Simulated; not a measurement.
# Rh4Ge4, PBE: a self-consistent calculation at fixed positions

Program: an electronic-structure code (development build), plane waves with its own PAW datasets. The cell is a known structure type with other elements put in, then strained and with its atoms displaced. It was generated, and needn't be a real material.

## Input

Lengths are in Å, energies in eV and positions fractional. Keys for the starting density, mixing and convergence are left out.

```yaml
crystal:
  lattice:
    - [6.312027, 0.191159, 0.089462]
    - [0.170768, 5.729798, -0.224319]
    - [0.049709, -0.139525, 3.520673]
  atoms:
    - { symbol: Rh, position: [0.177147, 0.991574, 0.213924] }
    - { symbol: Rh, position: [0.7749, 0.009192, 0.683073] }
    - { symbol: Rh, position: [0.671205, 0.50743, 0.73663] }
    - { symbol: Rh, position: [0.361282, 0.500252, 0.216063] }
    - { symbol: Ge, position: [0.618524, 0.223006, 0.189552] }
    - { symbol: Ge, position: [0.420674, 0.853713, 0.679893] }
    - { symbol: Ge, position: [0.128379, 0.315881, 0.762668] }
    - { symbol: Ge, position: [0.921296, 0.681685, 0.291436] }
kpoints:
  mp_grid: { grid: [3, 3, 5], shift: [0.0, 0.0, 0.0] }
magnetization:
  spin_polarized: false
scf:
  occupations: { method: fermi_dirac }
  lower_state_search: "off"
hamiltonian:
  pseudopotentials: { kind: paw }
  xc: pbe
basis:
  ecutwfc: 420
```

## Result

- Free energy: -42793.3324 eV per cell, -5349.1665 eV per atom (its zero depends on the PAW datasets)
- Energy extrapolated to zero smearing: -42793.2502 eV per cell
- Valence electrons: 124
- k-points at the start of the run: 23
- Spin: not polarised

Electrons near each atom are the smooth valence density's integral over a sphere (radii in Å: Rh 1.40, Ge 1.40). The spheres may overlap, only waves up to 11 Å⁻¹ are summed, and the values aren't ionic charges.

| Atom | Electrons |
|---|---|
| Rh 1 | 16.44 |
| Rh 2 | 16.57 |
| Rh 3 | 16.56 |
| Rh 4 | 16.57 |
| Ge 5 | 13.76 |
| Ge 6 | 13.28 |
| Ge 7 | 12.99 |
| Ge 8 | 13.05 |

Long-wave Fourier components of the smooth valence density, as its integral over the cell times exp(-iG·r), in electrons:

| h k l | d, Å | Re | Im |
|---|---|---|---|
| 1 0 0 | 6.301 | -8.47 | 2.52 |
| 0 1 0 | 5.708 | -0.53 | -1.80 |
| 1 1 0 | 4.367 | 8.69 | 0.85 |
| 1 -1 0 | 4.106 | 7.60 | -3.27 |
| 0 0 1 | 3.511 | -3.13 | -0.48 |
| 2 0 0 | 3.151 | -14.3 | -6.96 |
| 1 0 1 | 3.110 | -16.9 | -10.8 |
| 0 1 -1 | 3.103 | -6.77 | -12.6 |
| 1 0 -1 | 3.026 | 13.7 | -2.36 |
| 0 1 1 | 2.889 | -2.34 | -6.33 |
| 0 2 0 | 2.854 | 17.1 | 4.75 |
| 2 1 0 | 2.833 | -37.3 | 5.41 |
| 1 1 -1 | 2.790 | -18.1 | 13.8 |
| 1 -1 1 | 2.778 | -25.6 | -6.47 |

This state isn't known to be the ground state.
